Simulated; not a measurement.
# Th2TeN2, B3LYP: a self-consistent calculation at fixed positions

Program: an electronic-structure code (development build), plane waves with its own PAW datasets. The cell is strained, with displaced atoms. It was generated, and needn't be a real material.

## Input

Lengths are in Å, energies in eV and positions fractional. Keys for the starting density, mixing and convergence are left out.

```yaml
crystal:
  lattice:
    - [0.014515, 4.086891, 0.028016]
    - [4.168357, 0.014515, -0.01628]
    - [2.117312, 2.006174, -6.741764]
  atoms:
    - { symbol: Th, position: [0.31258, 0.335594, 0.313653] }
    - { symbol: Th, position: [0.663107, 0.6748, 0.680804] }
    - { symbol: Te, position: [0.980923, 0.974766, 0.995775] }
    - { symbol: "N", position: [0.263229, 0.715067, 0.502241] }
    - { symbol: "N", position: [0.732278, 0.227252, 0.502971] }
kpoints:
  mp_grid: { grid: [3, 3, 2], shift: [0, 0, 0] }
magnetization:
  spin_polarized: false
scf:
  occupations: { method: fermi_dirac }
hamiltonian:
  pseudopotentials: { kind: paw }
  xc: b3lyp
basis:
  ecutwfc: 420
```

## Result

The hybrid ran on the mesh above. Its free energy and density were then corrected to a 5×5×3 mesh, by adding the change that a BLYP run showed between the two meshes.

- Free energy: -34269.4277 eV per cell, -6853.8855 eV per atom (its zero depends on the PAW datasets)
- Valence electrons: 50
- k-points at the start of the run: 10
- Spin: not polarised

Electrons near each atom are the smooth valence density's integral over a sphere (radii in Å: Th 1.40, Te 1.40, N 1.02). The spheres may overlap, only waves up to 11 Å⁻¹ are summed, and the values aren't ionic charges.

| Atom | Electrons |
|---|---|
| Th 1 | 8.52 |
| Th 2 | 8.60 |
| Te 3 | 14.25 |
| N 4 | 4.97 |
| N 5 | 4.99 |

Long-wave Fourier components of the smooth valence density, as its integral over the cell times exp(-iG·r), in electrons:

| h k l | d, Å | Re | Im |
|---|---|---|---|
| 0 0 1 | 6.747 | -2.95 | 0.42 |
| 0 1 1 | 3.991 | 4.63 | 2.33 |
| 0 1 0 | 3.974 | 5.49 | 2.02 |
| 1 0 0 | 3.926 | 5.42 | 0.99 |
| 1 0 1 | 3.897 | 4.92 | 0.99 |
| 0 0 2 | 3.373 | 11.9 | 0.07 |
| 0 1 2 | 3.069 | 17.0 | 2.00 |
| 0 1 -1 | 3.046 | 17.6 | 0.93 |
| 1 0 -1 | 3.045 | 18.2 | 1.39 |
| 1 0 2 | 3.005 | 16.1 | 2.46 |
| 1 1 1 | 2.929 | 9.03 | 1.93 |
| 1 -1 0 | 2.908 | 9.44 | 1.62 |
| 1 1 0 | 2.691 | 11.1 | 3.43 |
| 1 -1 -1 | 2.685 | 12.1 | -1.80 |

This state isn't known to be the ground state.
